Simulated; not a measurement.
# DyTe, ωPBEh: a self-consistent calculation at fixed positions

Program: an electronic-structure code (development build), plane waves with its own PAW datasets. The cell matches entry 9008626 of the Crystallography Open Database, at 0.991 times its volume per atom.

## Input

Lengths are in Å, energies in eV and positions fractional. Keys for the starting density, mixing and convergence are left out.

```yaml
crystal:
  lattice:
    - [0.0, 3.036687, 3.036687]
    - [3.036687, 0.0, 3.036687]
    - [3.036687, 3.036687, 0.0]
  atoms:
    - { symbol: Dy, position: [0.0, 0.0, 0.0], spin: 5.0 }
    - { symbol: Te, position: [0.5, 0.5, 0.5] }
kpoints:
  mp_grid: { grid: [5, 5, 5], shift: [0, 0, 0] }
magnetization:
  spin_polarized: true
scf:
  occupations: { method: gaussian, width: 0.0441 }
hamiltonian:
  pseudopotentials: { kind: paw }
  xc: wpbeh
basis:
  ecutwfc: 420
```

## Result

- Free energy: -17582.6895 eV per cell, -8791.3447 eV per atom (its zero depends on the PAW datasets)
- Energy extrapolated to zero smearing: -17582.6886 eV per cell
- Valence electrons: 36
- k-points at the start of the run: 10
- Spin: collinear
- Total spin moment of the cell: about 4.9 μB

Electrons near each atom are the smooth valence density's integral over a sphere (radii in Å: Dy 1.40, Te 1.40). The spheres may overlap, only waves up to 11 Å⁻¹ are summed, and the values aren't ionic charges. The spin moments are the program's own, from other spheres that don't overlap.

| Atom | Electrons | Spin moment, μB |
|---|---|---|
| Dy 1 | 17.72 | 4.99 |
| Te 2 | 14.34 | -0.03 |

Long-wave Fourier components of the smooth valence density, as its integral over the cell times exp(-iG·r), in electrons:

| h k l | d, Å | Re | Im |
|---|---|---|---|
| 0 0 1 | 3.506 | 3.12 | 0.00 |
| 0 1 0 | 3.506 | 3.12 | 0.00 |
| 1 0 0 | 3.506 | 3.12 | 0.00 |
| 1 1 1 | 3.506 | 3.12 | 0.00 |
| 0 1 1 | 3.037 | 22.0 | 0.00 |
| 1 0 1 | 3.037 | 22.0 | 0.00 |
| 1 1 0 | 3.037 | 22.0 | 0.00 |
| 0 1 -1 | 2.147 | 15.8 | 0.00 |
| 1 0 -1 | 2.147 | 15.8 | 0.00 |
| 1 1 2 | 2.147 | 15.8 | 0.00 |
| 1 2 1 | 2.147 | 15.8 | 0.00 |
| 1 -1 0 | 2.147 | 15.8 | 0.00 |
| 2 1 1 | 2.147 | 15.8 | 0.00 |
| 0 1 2 | 1.831 | 2.38 | 0.00 |

This state isn't known to be the ground state. A hybrid can settle in a wrong state on a partly filled d or f shell, so these values are doubtful.
